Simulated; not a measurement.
# Yb2Co4, PBE +U: a self-consistent calculation at fixed positions

Program: an electronic-structure code (development build), plane waves with its own PAW datasets. The cell matches entry 1524592 of the Crystallography Open Database, at 1.040 times its volume per atom.

## Input

Lengths are in Å, energies in eV and positions fractional. Keys for the starting density, mixing and convergence are left out.

```yaml
crystal:
  lattice:
    - [0.0, 3.60708849, 3.60708849]
    - [3.60708849, 0.0, 3.60708849]
    - [3.60708849, 3.60708849, 0.0]
  atoms:
    - { symbol: Yb, position: [0.0, 0.0, 0.0], spin: 1.0 }
    - { symbol: Yb, position: [0.25, 0.25, 0.25], spin: 1.0 }
    - { symbol: Co, position: [0.625, 0.625, 0.625], spin: 3.0 }
    - { symbol: Co, position: [0.125, 0.625, 0.625], spin: 3.0 }
    - { symbol: Co, position: [0.625, 0.625, 0.125], spin: 3.0 }
    - { symbol: Co, position: [0.625, 0.125, 0.625], spin: 3.0 }
kpoints:
  mp_grid: { grid: [4, 4, 4], shift: [0.0, 0.0, 0.0] }
magnetization:
  spin_polarized: true
scf:
  occupations: { method: fermi_dirac }
hamiltonian:
  pseudopotentials: { kind: paw }
  xc: pbe
  hubbard:
    projectors: all-electron-ortho-atomic
    sites:
      - { species: Co, l: d, u_eff: 5.22 }
      - { species: Yb, l: f, u_eff: 5.32 }
basis:
  ecutwfc: 420
```

## Result

- Free energy: -48083.1939 eV per cell, -8013.8656 eV per atom (its zero depends on the PAW datasets)
- Energy extrapolated to zero smearing: -48083.1291 eV per cell
- Valence electrons: 116
- k-points at the start of the run: 36 (the crystal's symmetry wasn't imposed)
- Spin: collinear
- Total spin moment of the cell: about 6.6 μB

Electrons near each atom are the smooth valence density's integral over a sphere (radii in Å: Yb 1.40, Co 1.39). The spheres may overlap, only waves up to 11 Å⁻¹ are summed, and the values aren't ionic charges. The spin moments are the program's own, from other spheres that don't overlap.

| Atom | Electrons | Spin moment, μB |
|---|---|---|
| Yb 1 | 22.33 | -0.12 |
| Yb 2 | 22.33 | -0.12 |
| Co 3 | 16.65 | 1.78 |
| Co 4 | 16.65 | 1.79 |
| Co 5 | 16.65 | 1.79 |
| Co 6 | 16.65 | 1.78 |

Long-wave Fourier components of the smooth valence density, as its integral over the cell times exp(-iG·r), in electrons:

| h k l | d, Å | Re | Im |
|---|---|---|---|
| 0 0 1 | 4.165 | -1.03 | 1.03 |
| 0 1 0 | 4.165 | -1.03 | 1.03 |
| 1 0 0 | 4.165 | -1.03 | 1.03 |
| 1 1 1 | 4.165 | -1.03 | -1.03 |
| 1 -1 0 | 2.551 | 29.7 | 0.00 |
| 0 1 -1 | 2.551 | 29.7 | 0.00 |
| 1 0 -1 | 2.551 | 29.7 | 0.00 |
| 1 1 2 | 2.551 | 29.6 | 0.00 |
| 1 2 1 | 2.551 | 29.7 | 0.00 |
| 2 1 1 | 2.551 | 29.7 | 0.00 |
| 0 1 2 | 2.175 | 27.5 | 27.5 |
| 0 2 1 | 2.175 | 27.5 | 27.5 |
| 1 0 2 | 2.175 | 27.6 | 27.6 |
| 1 1 -1 | 2.175 | 27.5 | -27.5 |

This state isn't known to be the ground state.
